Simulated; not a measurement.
# SnSeK4Hg, a composed functional: a self-consistent calculation at fixed positions

Program: an electronic-structure code (development build), plane waves with its own PAW datasets. The system is an isolated atom, molecule or cluster in a periodic box.

## Input

Lengths are in Å, energies in eV and positions fractional. Keys for the starting density, mixing and convergence are left out.

```yaml
crystal:
  lattice:
    - [16.197529, 0.0, 0.0]
    - [0.0, 16.197529, 0.0]
    - [0.0, 0.0, 16.197529]
  atoms:
    - { symbol: Sn, position: [0.416384415, 0.416384415, 0.401164584] }
    - { symbol: Se, position: [0.5, 0.5, 0.5] }
    - { symbol: K, position: [0.659170667, 0.416384415, 0.401164584] }
    - { symbol: K, position: [0.416384415, 0.659170667, 0.401164584] }
    - { symbol: Hg, position: [0.416384415, 0.416384415, 0.610295807] }
    - { symbol: K, position: [0.416384415, 0.659170667, 0.610295807] }
    - { symbol: K, position: [0.659170667, 0.416384415, 0.610295807] }
kpoints:
  mp_grid: { grid: [1, 1, 1], shift: [0.0, 0.0, 0.0] }
magnetization:
  spin_polarized: false
scf:
  occupations: { method: fermi_dirac }
  lower_state_search: "off"
hamiltonian:
  pseudopotentials: { kind: paw }
  xc: { exchange: rpw86, correlation: vwn5 }
basis:
  ecutwfc: 420
```

## Result

- Free energy: -31967.7708 eV per cell, -4566.8244 eV per atom (its zero depends on the PAW datasets)
- Energy extrapolated to zero smearing: -31967.5355 eV per cell
- Valence electrons: 86
- k-points at the start of the run: 1
- Spin: not polarised

Electrons near each atom are the smooth valence density's integral over a sphere (radii in Å: Sn 1.40, Se 1.40, K 1.40, Hg 1.40). The spheres may overlap, only waves up to 11 Å⁻¹ are summed, and the values aren't ionic charges.

| Atom | Electrons |
|---|---|
| Sn 1 | 12.17 |
| Se 2 | 15.15 |
| K 3 | 7.81 |
| K 4 | 7.81 |
| Hg 5 | 18.56 |
| K 6 | 7.80 |
| K 7 | 7.80 |

Long-wave Fourier components of the smooth valence density, as its integral over the cell times exp(-iG·r), in electrons:

| h k l | d, Å | Re | Im |
|---|---|---|---|
| 0 0 1 | 16.198 | -69.7 | 5.60 |
| 0 1 0 | 16.198 | -69.1 | -11.1 |
| 1 0 0 | 16.198 | -69.1 | -11.1 |
| 0 1 1 | 11.453 | 58.8 | 3.89 |
| 0 1 -1 | 11.453 | 54.5 | 13.1 |
| 1 0 1 | 11.453 | 58.8 | 3.89 |
| 1 0 -1 | 11.453 | 54.5 | 13.1 |
| 1 1 0 | 11.453 | 61.6 | 13.3 |
| 1 -1 0 | 11.453 | 50.2 | 0.00 |
| 1 1 1 | 9.352 | -54.4 | -7.11 |
| 1 1 -1 | 9.352 | -47.5 | -13.1 |
| 1 -1 1 | 9.352 | -41.9 | 4.58 |
| 1 -1 -1 | 9.352 | -41.9 | -4.58 |
| 0 0 2 | 8.099 | 31.1 | -6.80 |

This state isn't known to be the ground state.
